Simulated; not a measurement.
# Se2Na2Mn2, a composed functional: a self-consistent calculation at fixed positions

Program: an electronic-structure code (development build), plane waves with its own PAW datasets. The cell is a known structure type with other elements put in, then strained and with its atoms displaced. It was generated, and needn't be a real material.

## Input

Lengths are in Å, energies in eV and positions fractional. Keys for the starting density, mixing and convergence are left out.

```yaml
crystal:
  lattice:
    - [4.160489, -0.012285, -0.037595]
    - [-0.012285, 4.187289, -0.044224]
    - [-0.062537, -0.073563, 6.806928]
  atoms:
    - { symbol: Se, position: [0.260404, 0.221252, 0.737508] }
    - { symbol: Se, position: [0.768869, 0.773695, 0.282347] }
    - { symbol: Na, position: [0.266975, 0.254257, 0.161187] }
    - { symbol: Na, position: [0.737611, 0.775474, 0.834275] }
    - { symbol: Mn, position: [0.748686, 0.270444, 0.495569], spin: 4.5 }
    - { symbol: Mn, position: [0.261931, 0.677925, 0.478132], spin: 4.5 }
kpoints:
  mp_grid: { grid: [3, 3, 2], shift: [0, 0, 0] }
magnetization:
  spin_polarized: true
scf:
  occupations: { method: fermi_dirac }
hamiltonian:
  pseudopotentials: { kind: paw }
  xc:
    exchange: pbe
    correlation: pbe
    exx: [{ coeff: 0.236, omega: 1.178 }, { coeff: 0.134 }]
basis:
  ecutwfc: 420
```

## Result

The hybrid ran on the mesh above. Its free energy and density were then corrected to a 4×4×3 mesh, by adding the change that a PBE run showed between the two meshes.

- Free energy: -21712.9307 eV per cell, -3618.8218 eV per atom (its zero depends on the PAW datasets)
- Valence electrons: 80
- k-points at the start of the run: 10
- Spin: collinear
- Total spin moment of the cell: about 8.1 μB

Electrons near each atom are the smooth valence density's integral over a sphere (radii in Å: Se 1.40, Na 1.40, Mn 1.40). The spheres may overlap, only waves up to 11 Å⁻¹ are summed, and the values aren't ionic charges. The spin moments are the program's own, from other spheres that don't overlap.

| Atom | Electrons | Spin moment, μB |
|---|---|---|
| Se 1 | 15.12 | 0.06 |
| Se 2 | 15.24 | 0.04 |
| Na 3 | 8.39 | -0.03 |
| Na 4 | 8.33 | -0.02 |
| Mn 5 | 14.29 | 3.85 |
| Mn 6 | 14.30 | 3.79 |

Long-wave Fourier components of the smooth valence density, as its integral over the cell times exp(-iG·r), in electrons:

| h k l | d, Å | Re | Im |
|---|---|---|---|
| 0 0 1 | 6.805 | -23.1 | -1.89 |
| 0 1 0 | 4.186 | -1.72 | -1.23 |
| 1 0 0 | 4.160 | -1.73 | -0.07 |
| 0 1 -1 | 3.600 | -6.13 | -2.82 |
| 1 0 -1 | 3.579 | -10.4 | 0.14 |
| 0 1 1 | 3.532 | 18.8 | 1.78 |
| 1 0 1 | 3.521 | 10.3 | -3.63 |
| 0 0 2 | 3.402 | -7.15 | 6.39 |
| 1 -1 0 | 2.960 | 15.4 | 2.50 |
| 1 1 0 | 2.942 | -14.6 | 5.62 |
| 1 1 -1 | 2.728 | -27.1 | -0.07 |
| 1 -1 1 | 2.716 | 23.3 | -1.70 |
| 1 -1 -1 | 2.712 | 20.0 | -4.14 |
| 1 1 1 | 2.673 | -17.8 | -4.18 |

This state isn't known to be the ground state.
